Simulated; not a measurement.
# Cu2Ho2O4, revPBE: a self-consistent calculation at fixed positions

Program: an electronic-structure code (development build), plane waves with its own PAW datasets. The cell is a known structure type with other elements put in, at an estimated volume. It was generated, and needn't be a real material.

## Input

Lengths are in Å, energies in eV and positions fractional. Keys for the starting density, mixing and convergence are left out.

```yaml
crystal:
  lattice:
    - [3.341384, 0.0, 0.0]
    - [-1.670692, 2.893726, 0.0]
    - [0.0, 0.0, 11.780693]
  atoms:
    - { symbol: Cu, position: [0.3333, 0.6667, 0.25] }
    - { symbol: Cu, position: [0.6666, 0.3333, 0.75] }
    - { symbol: Ho, position: [0.0, 0.0, 0.0] }
    - { symbol: Ho, position: [0.0, 0.0, 0.5] }
    - { symbol: O, position: [0.3333, 0.6667, 0.08994] }
    - { symbol: O, position: [0.6666, 0.3333, 0.58994] }
    - { symbol: O, position: [0.3333, 0.6667, 0.41006] }
    - { symbol: O, position: [0.6667, 0.3334, 0.91006] }
kpoints:
  mp_grid: { grid: [6, 6, 2], shift: [0.0, 0.0, 0.5] }
magnetization:
  spin_polarized: false
scf:
  occupations: { method: fermi_dirac }
  lower_state_search: "off"
hamiltonian:
  pseudopotentials: { kind: paw }
  xc: revpbe
total_charge: -2
basis:
  ecutwfc: 420
```

## Result

- Free energy: -38163.9373 eV per cell, -4770.4922 eV per atom (its zero depends on the PAW datasets)
- Energy extrapolated to zero smearing: -38163.3724 eV per cell
- Valence electrons: 106
- k-points at the start of the run: 36
- Spin: not polarised

Electrons near each atom are the smooth valence density's integral over a sphere (radii in Å: Cu 1.40, Ho 1.40, O 0.95). The spheres may overlap, only waves up to 11 Å⁻¹ are summed, and the values aren't ionic charges.

| Atom | Electrons |
|---|---|
| Cu 1 | 18.92 |
| Cu 2 | 18.92 |
| Ho 3 | 19.66 |
| Ho 4 | 19.66 |
| O 5 | 5.82 |
| O 6 | 5.82 |
| O 7 | 5.82 |
| O 8 | 5.82 |

Long-wave Fourier components of the smooth valence density, as its integral over the cell times exp(-iG·r), in electrons:

| h k l | d, Å | Re | Im |
|---|---|---|---|
| 0 0 2 | 5.890 | 11.2 | 0.00 |
| 0 0 4 | 2.945 | 44.8 | 0.00 |
| 0 1 0 | 2.894 | 3.59 | 0.00 |
| 1 0 0 | 2.894 | 3.59 | -0.01 |
| 1 -1 0 | 2.894 | 3.58 | -0.01 |
| 0 1 1 | 2.810 | 32.4 | 0.00 |
| 0 1 -1 | 2.810 | -32.4 | 0.00 |
| 1 0 1 | 2.810 | -32.4 | -0.01 |
| 1 0 -1 | 2.810 | 32.4 | 0.01 |
| 1 -1 1 | 2.810 | 32.4 | 0.01 |
| 1 -1 -1 | 2.810 | -32.4 | -0.01 |
| 0 1 2 | 2.597 | 34.6 | 0.00 |
| 0 1 -2 | 2.597 | 34.6 | 0.00 |
| 1 0 2 | 2.597 | 34.6 | 0.01 |

This state isn't known to be the ground state.
